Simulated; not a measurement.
# Rh2, PBE: a self-consistent calculation at fixed positions

Program: an electronic-structure code (development build), plane waves with its own PAW datasets. The cell is strained, with displaced atoms. It was generated, and needn't be a real material.

## Input

Lengths are in Å, energies in eV and positions fractional. Keys for the starting density, mixing and convergence are left out.

```yaml
crystal:
  lattice:
    - [-3.697077, 1.886901, 1.799236]
    - [1.799163, -0.037442, 1.737927]
    - [1.811758, 1.863378, -0.050037]
  atoms:
    - { symbol: Rh, position: [0.019251, 0.03048, 0.983949] }
    - { symbol: Rh, position: [0.477935, 0.453338, 0.519331] }
kpoints:
  mp_grid: { grid: [4, 8, 8], shift: [0.0, 0.0, 0.0] }
magnetization:
  spin_polarized: false
scf:
  occupations: { method: fermi_dirac }
  lower_state_search: "off"
hamiltonian:
  pseudopotentials: { kind: paw }
  xc: pbe
basis:
  ecutwfc: 420
```

## Result

- Free energy: -12804.7197 eV per cell, -6402.3599 eV per atom (its zero depends on the PAW datasets)
- Energy extrapolated to zero smearing: -12804.6779 eV per cell
- Valence electrons: 34
- k-points at the start of the run: 132
- Spin: not polarised

Electrons near each atom are the smooth valence density's integral over a sphere (radii in Å: Rh 1.40). The spheres may overlap, only waves up to 11 Å⁻¹ are summed, and the values aren't ionic charges.

| Atom | Electrons |
|---|---|
| Rh 1 | 16.97 |
| Rh 2 | 16.97 |

Long-wave Fourier components of the smooth valence density, as its integral over the cell times exp(-iG·r), in electrons:

| h k l | d, Å | Re | Im |
|---|---|---|---|
| 1 0 0 | 4.240 | 0.03 | -3.44 |
| 0 0 1 | 2.258 | 0.02 | 1.74 |
| 0 1 0 | 2.145 | 0.18 | -3.56 |
| 1 0 -1 | 2.132 | 14.2 | 0.27 |
| 2 0 0 | 2.120 | 14.0 | 0.25 |
| 1 -1 0 | 2.109 | 14.3 | -0.60 |
| 0 1 1 | 2.053 | 13.7 | 0.56 |
| 1 0 1 | 1.878 | 12.0 | -0.02 |
| 2 -1 -1 | 1.826 | 11.3 | -0.26 |
| 1 1 0 | 1.765 | 9.96 | 0.59 |
| 2 -1 0 | 1.706 | -0.01 | -0.23 |
| 2 0 -1 | 1.678 | 0.10 | -3.53 |
| 1 1 1 | 1.638 | 0.12 | -2.40 |
| 2 0 1 | 1.440 | 0.01 | -1.02 |

This state isn't known to be the ground state.
